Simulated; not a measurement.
# Ge2TmCl2, r2SCAN: a self-consistent calculation at fixed positions

Program: an electronic-structure code (development build), plane waves with its own PAW datasets. The cell is a known structure type with other elements put in, at an estimated volume. It was generated, and needn't be a real material.

## Input

Lengths are in Å, energies in eV and positions fractional. Keys for the starting density, mixing and convergence are left out.

```yaml
crystal:
  lattice:
    - [0.0, 4.304636, 0.0]
    - [4.304636, 0.0, 0.0]
    - [2.152318, 2.152318, -5.705633]
  atoms:
    - { symbol: Ge, position: [0.375, 0.375, 0.25] }
    - { symbol: Ge, position: [0.625, 0.625, 0.75] }
    - { symbol: Tm, position: [0.0, 0.0, 0.0] }
    - { symbol: Cl, position: [0.75, 0.25, 0.5] }
    - { symbol: Cl, position: [0.25, 0.75, 0.5] }
kpoints:
  mp_grid: { grid: [5, 5, 3], shift: [0.5, 0.5, 0.0] }
magnetization:
  spin_polarized: false
scf:
  occupations: { method: fermi_dirac }
  lower_state_search: standard
hamiltonian:
  pseudopotentials: { kind: paw }
  xc: r2scan
basis:
  ecutwfc: 500
```

## Result

- Free energy: -23694.7912 eV per cell, -4738.9582 eV per atom (its zero depends on the PAW datasets)
- Energy extrapolated to zero smearing: -23694.6061 eV per cell
- Valence electrons: 65
- k-points at the start of the run: 24
- Spin: not polarised

Electrons near each atom are the smooth valence density's integral over a sphere (radii in Å: Ge 1.40, Tm 1.40, Cl 1.28). The spheres may overlap, only waves up to 11 Å⁻¹ are summed, and the values aren't ionic charges.

| Atom | Electrons |
|---|---|
| Ge 1 | 12.77 |
| Ge 2 | 12.77 |
| Tm 3 | 20.77 |
| Cl 4 | 6.34 |
| Cl 5 | 6.34 |

Long-wave Fourier components of the smooth valence density, as its integral over the cell times exp(-iG·r), in electrons:

| h k l | d, Å | Re | Im |
|---|---|---|---|
| 0 0 1 | 5.706 | 8.82 | 0.00 |
| 0 1 0 | 4.028 | 2.31 | 0.00 |
| 0 1 1 | 4.028 | 2.31 | 0.00 |
| 1 0 0 | 4.028 | 2.31 | 0.00 |
| 1 0 1 | 4.028 | 2.31 | 0.00 |
| 1 1 1 | 3.044 | 28.1 | 0.00 |
| 1 -1 0 | 3.044 | 28.1 | 0.00 |
| 0 0 2 | 2.853 | 3.40 | 0.00 |
| 0 1 2 | 2.850 | 28.5 | 0.00 |
| 0 1 -1 | 2.850 | 28.5 | 0.00 |
| 1 0 2 | 2.850 | 28.5 | 0.00 |
| 1 0 -1 | 2.850 | 28.5 | 0.00 |
| 1 1 0 | 2.686 | 20.7 | 0.00 |
| 1 1 2 | 2.686 | 20.7 | 0.00 |

This state isn't known to be the ground state.
